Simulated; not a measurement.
# Eu2In2K2S8, a composed functional: a self-consistent calculation at fixed positions

Program: an electronic-structure code (development build), plane waves with its own PAW datasets. The cell is a known structure type with other elements put in, at an estimated volume. It was generated, and needn't be a real material.

## Input

Lengths are in Å, energies in eV and positions fractional. Keys for the starting density, mixing and convergence are left out.

```yaml
crystal:
  lattice:
    - [6.526447, 0.0, 0.0]
    - [0.0, 6.665798, 0.0]
    - [-2.636544, 0.0, 8.211865]
  atoms:
    - { symbol: Eu, position: [0.2698, 0.96425, 0.94753] }
    - { symbol: Eu, position: [0.7302, 0.46425, 0.05247] }
    - { symbol: In, position: [0.72077, 0.99863, 0.82084] }
    - { symbol: In, position: [0.27923, 0.49863, 0.17916] }
    - { symbol: K, position: [0.2329, 0.9821, 0.4361] }
    - { symbol: K, position: [0.7671, 0.4821, 0.5639] }
    - { symbol: S, position: [0.4741, 0.2375, 0.7753] }
    - { symbol: S, position: [0.5259, 0.7375, 0.2247] }
    - { symbol: S, position: [0.4843, 0.228, 0.2084] }
    - { symbol: S, position: [0.5157, 0.728, 0.7916] }
    - { symbol: S, position: [0.9208, 0.0008, 0.6589] }
    - { symbol: S, position: [0.0792, 0.5008, 0.3411] }
    - { symbol: S, position: [0.0729, 0.5567, 0.927] }
    - { symbol: S, position: [0.9271, 0.0567, 0.073] }
kpoints:
  mp_grid: { grid: [3, 3, 3], shift: [0.5, 0.5, 0.0] }
magnetization:
  spin_polarized: false
scf:
  occupations: { method: gaussian, width: 0.1066 }
  lower_state_search: standard
hamiltonian:
  pseudopotentials: { kind: paw }
  xc: { exchange: r2scan, correlation: pbe }
basis:
  ecutwfc: 500
```

## Result

- Free energy: -39113.9351 eV per cell, -2793.8525 eV per atom (its zero depends on the PAW datasets)
- Energy extrapolated to zero smearing: -39113.9015 eV per cell
- Valence electrons: 126
- k-points at the start of the run: 10
- Spin: not polarised

Electrons near each atom are the smooth valence density's integral over a sphere (radii in Å: Eu 1.40, In 1.40, K 1.40, S 1.32). The spheres may overlap, only waves up to 11 Å⁻¹ are summed, and the values aren't ionic charges.

| Atom | Electrons |
|---|---|
| Eu 1 | 14.57 |
| Eu 2 | 14.57 |
| In 3 | 12.32 |
| In 4 | 12.32 |
| K 5 | 7.82 |
| K 6 | 7.82 |
| S 7 | 5.48 |
| S 8 | 5.48 |
| S 9 | 5.49 |
| S 10 | 5.49 |
| S 11 | 5.48 |
| S 12 | 5.48 |
| S 13 | 5.49 |
| S 14 | 5.49 |

Long-wave Fourier components of the smooth valence density, as its integral over the cell times exp(-iG·r), in electrons:

| h k l | d, Å | Re | Im |
|---|---|---|---|
| 0 0 1 | 8.212 | 32.7 | 0.00 |
| 1 0 0 | 6.214 | -7.93 | 0.00 |
| 1 0 -1 | 5.898 | 10.1 | 0.00 |
| 0 1 1 | 5.175 | -2.61 | 25.2 |
| 0 1 -1 | 5.175 | 2.61 | -25.2 |
| 1 1 0 | 4.545 | 6.00 | -10.7 |
| 1 -1 0 | 4.545 | -6.00 | -10.7 |
| 1 1 -1 | 4.417 | 5.51 | -0.60 |
| 1 -1 -1 | 4.417 | -5.51 | -0.60 |
| 1 0 1 | 4.356 | -21.8 | 0.00 |
| 0 0 2 | 4.106 | 2.94 | 0.00 |
| 1 0 -2 | 4.041 | 0.93 | 0.00 |
| 1 1 1 | 3.646 | 3.19 | -2.76 |
| 1 -1 1 | 3.646 | -3.19 | -2.76 |

This state isn't known to be the ground state.
